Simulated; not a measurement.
# Sb4Nd4Au4, PBE: a self-consistent calculation at fixed positions

Program: an electronic-structure code (development build), plane waves with its own PAW datasets. The cell is a known structure type with other elements put in, then strained and with its atoms displaced. It was generated, and needn't be a real material.

## Input

Lengths are in Å, energies in eV and positions fractional. Keys for the starting density, mixing and convergence are left out.

```yaml
crystal:
  lattice:
    - [7.15885, -0.042943, -0.00402]
    - [-0.02703, 4.745082, -0.078889]
    - [-0.004643, -0.144755, 8.519631]
  atoms:
    - { symbol: Sb, position: [0.26802, 0.187638, 0.131966] }
    - { symbol: Sb, position: [0.252739, 0.725062, 0.621679] }
    - { symbol: Sb, position: [0.742091, 0.275069, 0.357621] }
    - { symbol: Sb, position: [0.704934, 0.688596, 0.860629] }
    - { symbol: Nd, position: [0.52184, 0.30819, 0.692717] }
    - { symbol: Nd, position: [0.965844, 0.722421, 0.186124] }
    - { symbol: Nd, position: [0.032659, 0.244361, 0.813403] }
    - { symbol: Nd, position: [0.479134, 0.750052, 0.293755] }
    - { symbol: Au, position: [0.623783, 0.240983, 0.061352] }
    - { symbol: Au, position: [0.83664, 0.70542, 0.550712] }
    - { symbol: Au, position: [0.162586, 0.211063, 0.391752] }
    - { symbol: Au, position: [0.392501, 0.785277, 0.879538] }
kpoints:
  mp_grid: { grid: [3, 4, 2], shift: [0.0, 0.0, 0.5] }
magnetization:
  spin_polarized: false
scf:
  occupations: { method: fermi_dirac }
  lower_state_search: "off"
hamiltonian:
  pseudopotentials: { kind: paw }
  xc: pbe
basis:
  ecutwfc: 420
```

## Result

- Free energy: -107856.6657 eV per cell, -8988.0555 eV per atom (its zero depends on the PAW datasets)
- Energy extrapolated to zero smearing: -107855.4087 eV per cell
- Valence electrons: 192
- k-points at the start of the run: 12
- Spin: not polarised

Electrons near each atom are the smooth valence density's integral over a sphere (radii in Å: Sb 1.40, Nd 1.40, Au 1.40). The spheres may overlap, only waves up to 11 Å⁻¹ are summed, and the values aren't ionic charges.

| Atom | Electrons |
|---|---|
| Sb 1 | 13.53 |
| Sb 2 | 13.38 |
| Sb 3 | 13.33 |
| Sb 4 | 13.62 |
| Nd 5 | 11.80 |
| Nd 6 | 11.57 |
| Nd 7 | 11.52 |
| Nd 8 | 11.63 |
| Au 9 | 17.98 |
| Au 10 | 17.87 |
| Au 11 | 18.01 |
| Au 12 | 18.30 |

Long-wave Fourier components of the smooth valence density, as its integral over the cell times exp(-iG·r), in electrons:

| h k l | d, Å | Re | Im |
|---|---|---|---|
| 0 0 1 | 8.516 | 0.15 | -1.21 |
| 1 0 0 | 7.159 | -14.4 | 1.10 |
| 1 0 -1 | 5.484 | -21.9 | 9.24 |
| 1 0 1 | 5.476 | -22.7 | -6.92 |
| 0 1 0 | 4.743 | -4.92 | 0.05 |
| 0 0 2 | 4.258 | -6.32 | 8.39 |
| 0 1 -1 | 4.204 | 34.4 | 2.80 |
| 0 1 1 | 4.086 | -19.6 | -15.5 |
| 1 -1 0 | 3.975 | 4.00 | -13.8 |
| 1 1 0 | 3.933 | -4.86 | -19.3 |
| 1 0 -2 | 3.662 | 5.48 | 11.8 |
| 1 0 2 | 3.657 | -1.02 | 7.75 |
| 1 -1 1 | 3.641 | -17.9 | -1.89 |
| 1 1 -1 | 3.610 | -2.23 | -9.04 |

This state isn't known to be the ground state.
